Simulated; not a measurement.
# Si6Nb3, PBEsol: a self-consistent calculation at fixed positions

Program: an electronic-structure code (development build), plane waves with its own PAW datasets. The cell is a known structure type with other elements put in, at an estimated volume. It was generated, and needn't be a real material.

## Input

Lengths are in Å, energies in eV and positions fractional. Keys for the starting density, mixing and convergence are left out.

```yaml
crystal:
  lattice:
    - [2.35523385, 4.07938369, 0.0]
    - [-2.35523385, 4.07938369, 0.0]
    - [0.0, 0.0, 6.46851652]
  atoms:
    - { symbol: Si, position: [0.16667, 0.16663, 0.5] }
    - { symbol: Si, position: [0.83337, 0.3333, 0.83333] }
    - { symbol: Si, position: [0.6667, 0.16667, 0.16667] }
    - { symbol: Si, position: [0.83333, 0.83337, 0.5] }
    - { symbol: Si, position: [0.16663, 0.6667, 0.83333] }
    - { symbol: Si, position: [0.3333, 0.83333, 0.16667] }
    - { symbol: Nb, position: [0.5, 0.5, 0.5] }
    - { symbol: Nb, position: [0.5, 0.0, 0.83333] }
    - { symbol: Nb, position: [0.0, 0.5, 0.16667] }
kpoints:
  mp_grid: { grid: [5, 5, 3], shift: [0.0, 0.0, 0.0] }
magnetization:
  spin_polarized: false
scf:
  occupations: { method: fermi_dirac }
  lower_state_search: "off"
hamiltonian:
  pseudopotentials: { kind: paw }
  xc: pbesol
basis:
  ecutwfc: 420
```

## Result

- Free energy: -17221.0089 eV per cell, -1913.4454 eV per atom (its zero depends on the PAW datasets)
- Energy extrapolated to zero smearing: -17220.9398 eV per cell
- Valence electrons: 63
- k-points at the start of the run: 10
- Spin: not polarised

Electrons near each atom are the smooth valence density's integral over a sphere (radii in Å: Si 1.40, Nb 1.40). The spheres may overlap, only waves up to 11 Å⁻¹ are summed, and the values aren't ionic charges.

| Atom | Electrons |
|---|---|
| Si 1 | 3.79 |
| Si 2 | 3.79 |
| Si 3 | 3.79 |
| Si 4 | 3.79 |
| Si 5 | 3.79 |
| Si 6 | 3.79 |
| Nb 7 | 11.79 |
| Nb 8 | 11.79 |
| Nb 9 | 11.79 |

Long-wave Fourier components of the smooth valence density, as its integral over the cell times exp(-iG·r), in electrons:

| h k l | d, Å | Re | Im |
|---|---|---|---|
| 1 1 0 | 4.079 | -6.95 | 0.00 |
| 0 1 0 | 4.079 | -6.95 | 0.00 |
| 1 0 0 | 4.079 | -6.95 | 0.00 |
| 1 1 1 | 3.450 | -12.8 | 0.00 |
| 1 1 -1 | 3.450 | -12.8 | 0.00 |
| 0 1 1 | 3.450 | 6.38 | 11.1 |
| 0 1 -1 | 3.450 | 6.38 | -11.1 |
| 1 0 1 | 3.450 | 6.38 | -11.1 |
| 1 0 -1 | 3.450 | 6.38 | 11.1 |
| 0 1 2 | 2.534 | -4.92 | 8.52 |
| 0 1 -2 | 2.534 | -4.92 | -8.52 |
| 1 0 2 | 2.534 | -4.92 | -8.52 |
| 1 0 -2 | 2.534 | -4.92 | 8.52 |
| 1 1 2 | 2.534 | 9.84 | 0.00 |

This state isn't known to be the ground state.
